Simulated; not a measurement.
# BaF6Cr, a composed functional: a self-consistent calculation at fixed positions

Program: an electronic-structure code (development build), plane waves with its own PAW datasets. The cell is strained, with displaced atoms. It was generated, and needn't be a real material.

## Input

Lengths are in Å, energies in eV and positions fractional. Keys for the starting density, mixing and convergence are left out.

```yaml
crystal:
  lattice:
    - [3.668864, 2.121575, 2.348408]
    - [-3.658398, 2.088496, 2.361703]
    - [-0.023414, -4.176161, 2.324904]
  atoms:
    - { symbol: Ba, position: [0.508349, 0.504498, 0.5166] }
    - { symbol: F, position: [0.25866, 0.914017, 0.251117] }
    - { symbol: F, position: [0.256671, 0.263303, 0.889033] }
    - { symbol: F, position: [0.897273, 0.273573, 0.270076] }
    - { symbol: F, position: [0.737295, 0.09227, 0.767333] }
    - { symbol: F, position: [0.094645, 0.740122, 0.744374] }
    - { symbol: F, position: [0.74275, 0.74704, 0.098378] }
    - { symbol: Cr, position: [0.002523, 0.99709, 0.003209] }
kpoints:
  mp_grid: { grid: [4, 4, 4], shift: [0.5, 0.0, 0.0] }
magnetization:
  spin_polarized: false
scf:
  occupations: { method: fermi_dirac }
  lower_state_search: "off"
hamiltonian:
  pseudopotentials: { kind: paw }
  xc: { exchange: rpw86, correlation: lda }
basis:
  ecutwfc: 420
```

## Result

- Free energy: -14450.5950 eV per cell, -1806.3244 eV per atom (its zero depends on the PAW datasets)
- Energy extrapolated to zero smearing: -14450.4204 eV per cell
- Valence electrons: 66
- k-points at the start of the run: 32
- Spin: not polarised

Electrons near each atom are the smooth valence density's integral over a sphere (radii in Å: Ba 1.40, F 0.96, Cr 1.40). The spheres may overlap, only waves up to 11 Å⁻¹ are summed, and the values aren't ionic charges.

| Atom | Electrons |
|---|---|
| Ba 1 | 7.31 |
| F 2 | 6.78 |
| F 3 | 6.75 |
| F 4 | 6.73 |
| F 5 | 6.78 |
| F 6 | 6.76 |
| F 7 | 6.77 |
| Cr 8 | 15.97 |

Long-wave Fourier components of the smooth valence density, as its integral over the cell times exp(-iG·r), in electrons:

| h k l | d, Å | Re | Im |
|---|---|---|---|
| 1 0 0 | 4.719 | 14.3 | 0.41 |
| 0 1 0 | 4.714 | 14.0 | 0.19 |
| 0 0 1 | 4.663 | 15.0 | 0.80 |
| 1 -1 0 | 3.663 | 11.8 | -0.79 |
| 1 0 -1 | 3.650 | 11.1 | 0.87 |
| 0 1 -1 | 3.621 | 13.1 | 1.08 |
| 1 1 0 | 3.082 | 12.5 | -0.07 |
| 0 1 1 | 3.075 | 14.6 | 0.04 |
| 1 0 1 | 3.061 | 13.8 | -0.26 |
| 1 -1 -1 | 2.894 | 15.2 | -0.56 |
| 1 1 -1 | 2.878 | 16.4 | 1.45 |
| 1 -1 1 | 2.868 | 13.7 | 0.98 |
| 2 0 0 | 2.360 | -5.94 | -0.56 |
| 0 2 0 | 2.357 | -4.73 | 1.41 |

This state isn't known to be the ground state.
